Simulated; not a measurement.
# Cs2NaVCl6, PBE: a self-consistent calculation at fixed positions

Program: an electronic-structure code (development build), plane waves with its own PAW datasets. The cell is strained, with displaced atoms. It was generated, and needn't be a real material.

## Input

Lengths are in Å, energies in eV and positions fractional. Keys for the starting density, mixing and convergence are left out.

```yaml
crystal:
  lattice:
    - [0.305866, 5.348172, 5.331739]
    - [5.244306, 0.237507, 5.400098]
    - [5.090704, 5.262929, 0.391109]
  atoms:
    - { symbol: Cs, position: [0.237877, 0.231453, 0.279917] }
    - { symbol: Cs, position: [0.771729, 0.737538, 0.720657] }
    - { symbol: Na, position: [0.481203, 0.50822, 0.510317] }
    - { symbol: V, position: [0.993638, 0.977278, 0.999749] }
    - { symbol: Cl, position: [0.25606, 0.754561, 0.777215] }
    - { symbol: Cl, position: [0.742433, 0.203827, 0.789614] }
    - { symbol: Cl, position: [0.765558, 0.217398, 0.228283] }
    - { symbol: Cl, position: [0.213252, 0.754437, 0.215375] }
    - { symbol: Cl, position: [0.778164, 0.78624, 0.205853] }
    - { symbol: Cl, position: [0.224654, 0.193713, 0.816754] }
kpoints:
  mp_grid: { grid: [3, 3, 3], shift: [0.5, 0.0, 0.0] }
magnetization:
  spin_polarized: false
scf:
  occupations: { method: fermi_dirac }
  lower_state_search: "off"
hamiltonian:
  pseudopotentials: { kind: paw }
  xc: pbe
basis:
  ecutwfc: 420
```

## Result

- Free energy: -22232.5011 eV per cell, -2223.2501 eV per atom (its zero depends on the PAW datasets)
- Energy extrapolated to zero smearing: -22232.3232 eV per cell
- Valence electrons: 82
- k-points at the start of the run: 14
- Spin: not polarised

Electrons near each atom are the smooth valence density's integral over a sphere (radii in Å: Cs 1.40, Na 1.40, V 1.40, Cl 1.28). The spheres may overlap, only waves up to 11 Å⁻¹ are summed, and the values aren't ionic charges.

| Atom | Electrons |
|---|---|
| Cs 1 | 6.69 |
| Cs 2 | 6.70 |
| Na 3 | 8.22 |
| V 4 | 12.68 |
| Cl 5 | 6.32 |
| Cl 6 | 6.26 |
| Cl 7 | 6.27 |
| Cl 8 | 6.31 |
| Cl 9 | 6.37 |
| Cl 10 | 6.27 |

Long-wave Fourier components of the smooth valence density, as the integral over the cell of the density times exp(-iG·r), in electrons:

| h k l | d, Å | Re | Im |
|---|---|---|---|
| 1 1 1 | 6.273 | 10.1 | 2.53 |
| 0 1 0 | 5.906 | 10.0 | 2.49 |
| 1 0 0 | 5.787 | 8.00 | -0.42 |
| 0 0 1 | 5.668 | 9.30 | 0.23 |
| 1 0 1 | 5.178 | 18.2 | -1.94 |
| 1 1 0 | 5.147 | 18.5 | 4.39 |
| 0 1 1 | 4.998 | 18.2 | -0.02 |
| 2 1 1 | 3.766 | 16.9 | -0.48 |
| 1 2 1 | 3.756 | 16.1 | 6.37 |
| 1 1 2 | 3.643 | 16.6 | -0.84 |
| 1 -1 0 | 3.551 | 15.6 | -0.16 |
| 0 1 -1 | 3.545 | 17.6 | 0.99 |
| 1 0 -1 | 3.437 | 15.8 | 2.69 |
| 2 2 1 | 3.241 | 0.72 | 3.09 |

This state isn't known to be the ground state.
